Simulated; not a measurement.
# Hg2Na6, a composed functional: a self-consistent calculation at fixed positions

Program: an electronic-structure code (development build), plane waves with its own PAW datasets. The cell is a known structure type with other elements put in, at an estimated volume. It was generated, and needn't be a real material.

## Input

Lengths are in Å, energies in eV and positions fractional. Keys for the starting density, mixing and convergence are left out.

```yaml
crystal:
  lattice:
    - [2.601503, 4.505931, 0.0]
    - [-2.601503, 4.505931, 0.0]
    - [0.0, 0.0, 9.207585]
  atoms:
    - { symbol: Hg, position: [0.3333, 0.3334, 0.25] }
    - { symbol: Hg, position: [0.6666, 0.6667, 0.75] }
    - { symbol: Na, position: [0.0, 0.0, 0.25] }
    - { symbol: Na, position: [0.0, 0.0, 0.75] }
    - { symbol: Na, position: [0.3333, 0.3334, 0.583] }
    - { symbol: Na, position: [0.6666, 0.6667, 0.083] }
    - { symbol: Na, position: [0.3333, 0.3334, 0.917] }
    - { symbol: Na, position: [0.6667, 0.6667, 0.417] }
kpoints:
  mp_grid: { grid: [3, 3, 1], shift: [0, 0, 0] }
magnetization:
  spin_polarized: false
scf:
  occupations: { method: fermi_dirac }
hamiltonian:
  pseudopotentials: { kind: paw }
  xc:
    exchange: hjs_pbesol
    correlation: pbesol
    exx: { coeff: 0.349, omega: 0.26 }
basis:
  ecutwfc: 420
```

## Result

The hybrid ran on the mesh above. Its free energy and density were then corrected to a 4×4×2 mesh, by adding the change that a PBEsol run showed between the two meshes.

- Free energy: -36333.2453 eV per cell, -4541.6557 eV per atom (its zero depends on the PAW datasets)
- Valence electrons: 94
- k-points at the start of the run: 5
- Spin: not polarised

Electrons near each atom are the smooth valence density's integral over a sphere (radii in Å: Hg 1.40, Na 1.40). The spheres may overlap, only waves up to 11 Å⁻¹ are summed, and the values aren't ionic charges.

| Atom | Electrons |
|---|---|
| Hg 1 | 18.60 |
| Hg 2 | 18.60 |
| Na 3 | 8.33 |
| Na 4 | 8.33 |
| Na 5 | 8.29 |
| Na 6 | 8.29 |
| Na 7 | 8.29 |
| Na 8 | 8.29 |

Long-wave Fourier components of the smooth valence density, as its integral over the cell times exp(-iG·r), in electrons:

| h k l | d, Å | Re | Im |
|---|---|---|---|
| 0 0 2 | 4.604 | -32.4 | 0.00 |
| 0 1 0 | 4.506 | -16.0 | 0.01 |
| 1 0 0 | 4.506 | -16.0 | -0.01 |
| 1 1 0 | 4.506 | -16.0 | 0.00 |
| 0 1 1 | 4.047 | -13.7 | 0.00 |
| 0 1 -1 | 4.047 | 13.7 | 0.00 |
| 1 0 1 | 4.047 | -13.7 | -0.01 |
| 1 0 -1 | 4.047 | 13.7 | 0.00 |
| 1 1 1 | 4.047 | 13.7 | 0.00 |
| 1 1 -1 | 4.047 | -13.7 | 0.00 |
| 0 1 2 | 3.220 | -7.28 | 0.00 |
| 0 1 -2 | 3.220 | -7.28 | 0.00 |
| 1 0 2 | 3.220 | -7.28 | 0.01 |
| 1 0 -2 | 3.220 | -7.27 | 0.00 |

This state isn't known to be the ground state.
